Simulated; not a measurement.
# Cu2Sc2Sn2, PBE with spin-orbit coupling: a self-consistent calculation at fixed positions

Program: an electronic-structure code (development build), plane waves with its own PAW datasets. The cell is a known structure type with other elements put in, at an estimated volume. It was generated, and needn't be a real material.

## Input

Lengths are in Å, energies in eV and positions fractional. Keys for the starting density, mixing and convergence are left out.

```yaml
crystal:
  lattice:
    - [2.147603, 3.719754, 0.0]
    - [-2.147603, 3.719754, 0.0]
    - [0.0, 0.0, 7.371111]
  atoms:
    - { symbol: Cu, position: [0.3333, 0.3334, 0.25], spin: 1, spin_axis: [0.0, 0.0, 1.0] }
    - { symbol: Cu, position: [0.6666, 0.6667, 0.75], spin: 1, spin_axis: [0.0, 0.0, 1.0] }
    - { symbol: Sc, position: [0.0, 0.0, 0.0] }
    - { symbol: Sc, position: [0.0, 0.0, 0.5] }
    - { symbol: Sn, position: [0.3333, 0.3334, 0.75] }
    - { symbol: Sn, position: [0.6666, 0.6667, 0.25] }
kpoints:
  mp_grid: { grid: [5, 5, 3], shift: [0.0, 0.0, 0.0] }
magnetization:
  noncollinear: true
  spin_orbit: true
scf:
  occupations: { method: fermi_dirac }
hamiltonian:
  pseudopotentials: { kind: paw_fr }
  xc: pbe
basis:
  ecutwfc: 420
```

## Result

- Free energy: -29578.0785 eV per cell, -4929.6797 eV per atom (its zero depends on the PAW datasets)
- Energy extrapolated to zero smearing: -29578.0362 eV per cell
- Valence electrons: 88
- k-points at the start of the run: 30
- Spin: spinor wavefunctions, with every site's spin moment under 0.01 μB

Electrons near each atom are the smooth valence density's integral over a sphere (radii in Å: Cu 1.40, Sc 1.40, Sn 1.40). The spheres may overlap, only waves up to 11 Å⁻¹ are summed, and the values aren't ionic charges.

| Atom | Electrons |
|---|---|
| Cu 1 | 18.71 |
| Cu 2 | 18.71 |
| Sc 3 | 9.42 |
| Sc 4 | 9.42 |
| Sn 5 | 12.58 |
| Sn 6 | 12.58 |

Long-wave Fourier components of the smooth valence density, as the integral over the cell of the density times exp(-iG·r), in electrons:

| h k l | d, Å | Re | Im |
|---|---|---|---|
| 0 1 0 | 3.720 | -10.7 | 0.01 |
| 1 0 0 | 3.720 | -10.7 | -0.01 |
| 1 1 0 | 3.720 | -10.7 | 0.00 |
| 0 0 2 | 3.686 | -36.1 | 0.00 |
| 0 1 1 | 3.321 | -11.0 | 0.00 |
| 0 1 -1 | 3.321 | 11.0 | 0.00 |
| 1 0 1 | 3.321 | -11.0 | 0.00 |
| 1 0 -1 | 3.321 | 11.0 | 0.00 |
| 1 1 1 | 3.321 | 11.0 | 0.00 |
| 1 1 -1 | 3.321 | -11.0 | 0.00 |
| 0 1 2 | 2.618 | 31.8 | -0.01 |
| 0 1 -2 | 2.618 | 31.8 | -0.01 |
| 1 0 2 | 2.618 | 31.8 | 0.01 |
| 1 0 -2 | 2.618 | 31.8 | 0.01 |

This state isn't known to be the ground state.
